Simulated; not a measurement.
# Cs2I6Au2, LDA: a self-consistent calculation at fixed positions

Program: an electronic-structure code (development build), plane waves with its own PAW datasets. The cell is a known structure type with other elements put in, at an estimated volume. It was generated, and needn't be a real material.

## Input

Lengths are in Å, energies in eV and positions fractional. Keys for the starting density, mixing and convergence are left out.

```yaml
crystal:
  lattice:
    - [4.110485, 7.119569, 0.0]
    - [-4.110485, 7.119569, 0.0]
    - [0.0, 0.0, 6.854857]
  atoms:
    - { symbol: Cs, position: [0.3333, 0.3334, 0.25] }
    - { symbol: Cs, position: [0.6666, 0.6667, 0.75] }
    - { symbol: I, position: [0.169, 0.662, 0.75] }
    - { symbol: I, position: [0.338, 0.831, 0.25] }
    - { symbol: I, position: [0.169, 0.169, 0.75] }
    - { symbol: I, position: [0.831, 0.338, 0.25] }
    - { symbol: I, position: [0.662, 0.169, 0.75] }
    - { symbol: I, position: [0.831, 0.831, 0.25] }
    - { symbol: Au, position: [0.0, 0.0, 0.0] }
    - { symbol: Au, position: [0.0, 0.0, 0.5] }
kpoints:
  mp_grid: { grid: [3, 3, 3], shift: [0.0, 0.0, 0.0] }
magnetization:
  spin_polarized: false
scf:
  occupations: { method: gaussian, width: 0.0355 }
  lower_state_search: "off"
hamiltonian:
  pseudopotentials: { kind: paw }
  xc: lda
basis:
  ecutwfc: 420
```

## Result

- Free energy: -80880.2685 eV per cell, -8088.0268 eV per atom (its zero depends on the PAW datasets)
- Energy extrapolated to zero smearing: -80880.2643 eV per cell
- Valence electrons: 158
- k-points at the start of the run: 8
- Spin: not polarised

Electrons near each atom are the smooth valence density's integral over a sphere (radii in Å: Cs 1.40, I 1.40, Au 1.40). The spheres may overlap, only waves up to 11 Å⁻¹ are summed, and the values aren't ionic charges.

| Atom | Electrons |
|---|---|
| Cs 1 | 6.65 |
| Cs 2 | 6.65 |
| I 3 | 15.04 |
| I 4 | 15.04 |
| I 5 | 15.04 |
| I 6 | 15.04 |
| I 7 | 15.04 |
| I 8 | 15.04 |
| Au 9 | 17.66 |
| Au 10 | 17.66 |

Long-wave Fourier components of the smooth valence density, as the integral over the cell of the density times exp(-iG·r), in electrons:

| h k l | d, Å | Re | Im |
|---|---|---|---|
| 1 1 0 | 7.120 | 41.2 | 0.00 |
| 0 1 0 | 7.120 | 41.2 | 0.00 |
| 1 0 0 | 7.120 | 41.2 | 0.00 |
| 1 1 1 | 4.938 | -14.7 | 0.00 |
| 1 1 -1 | 4.938 | 14.7 | 0.00 |
| 0 1 1 | 4.938 | 14.7 | 0.00 |
| 0 1 -1 | 4.938 | -14.7 | 0.00 |
| 1 0 1 | 4.938 | 14.7 | 0.00 |
| 1 0 -1 | 4.938 | -14.7 | 0.00 |
| 1 2 0 | 4.111 | 13.1 | 0.00 |
| 2 1 0 | 4.111 | 13.1 | 0.00 |
| 1 -1 0 | 4.111 | 13.1 | 0.01 |
| 2 2 0 | 3.560 | -11.9 | 0.00 |
| 0 2 0 | 3.560 | -11.9 | 0.00 |

This state isn't known to be the ground state.
